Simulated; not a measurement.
# Nb2N2, r2SCAN: a self-consistent calculation at fixed positions

Program: an electronic-structure code (development build), plane waves with its own PAW datasets. The cell is a known structure type with other elements put in, at an estimated volume. It was generated, and needn't be a real material.

## Input

Lengths are in Å, energies in eV and positions fractional. Keys for the starting density, mixing and convergence are left out.

```yaml
crystal:
  lattice:
    - [4.41000197, 2.20500098, 2.20500098]
    - [2.20500098, 4.41000197, 2.20500098]
    - [2.20500098, 2.20500098, 4.41000197]
  atoms:
    - { symbol: Nb, position: [0.0, 0.0, 0.0], spin: 2.0 }
    - { symbol: Nb, position: [0.5, 0.5, 0.5], spin: 2.0 }
    - { symbol: "N", position: [0.25, 0.25, 0.25] }
    - { symbol: "N", position: [0.75, 0.75, 0.75] }
kpoints:
  mp_grid: { grid: [7, 7, 7], shift: [0.5, 0.5, 0.5] }
magnetization:
  spin_polarized: true
scf:
  occupations: { method: fermi_dirac }
hamiltonian:
  pseudopotentials: { kind: paw }
  xc: r2scan
basis:
  ecutwfc: 500
```

## Result

- Free energy: -9901.3567 eV per cell, -2475.3392 eV per atom (its zero depends on the PAW datasets)
- Energy extrapolated to zero smearing: -9901.3303 eV per cell
- Valence electrons: 36
- k-points at the start of the run: 44
- Spin: collinear, with every site's spin moment under 0.01 μB

Electrons near each atom are the smooth valence density's integral over a sphere (radii in Å: Nb 1.40, N 1.02). The spheres may overlap, only waves up to 11 Å⁻¹ are summed, and the values aren't ionic charges.

| Atom | Electrons |
|---|---|
| Nb 1 | 11.70 |
| Nb 2 | 11.70 |
| N 3 | 5.12 |
| N 4 | 5.12 |

Long-wave Fourier components of the smooth valence density, as its integral over the cell times exp(-iG·r), in electrons:

| h k l | d, Å | Re | Im |
|---|---|---|---|
| 0 1 1 | 2.546 | 5.15 | 0.00 |
| 1 0 1 | 2.546 | 5.15 | 0.00 |
| 1 1 0 | 2.546 | 5.15 | 0.00 |
| 2 2 2 | 2.546 | 5.15 | 0.00 |
| 1 1 2 | 2.205 | 13.7 | 0.00 |
| 1 2 1 | 2.205 | 13.7 | 0.00 |
| 2 1 1 | 2.205 | 13.7 | 0.00 |
| 0 1 -1 | 1.559 | 6.37 | 0.00 |
| 1 0 -1 | 1.559 | 6.37 | 0.00 |
| 1 -1 0 | 1.559 | 6.37 | 0.00 |
| 2 3 3 | 1.559 | 6.37 | 0.00 |
| 3 2 3 | 1.559 | 6.37 | 0.00 |
| 3 3 2 | 1.559 | 6.37 | 0.00 |
| 0 0 2 | 1.330 | 0.87 | 0.00 |

This state isn't known to be the ground state.
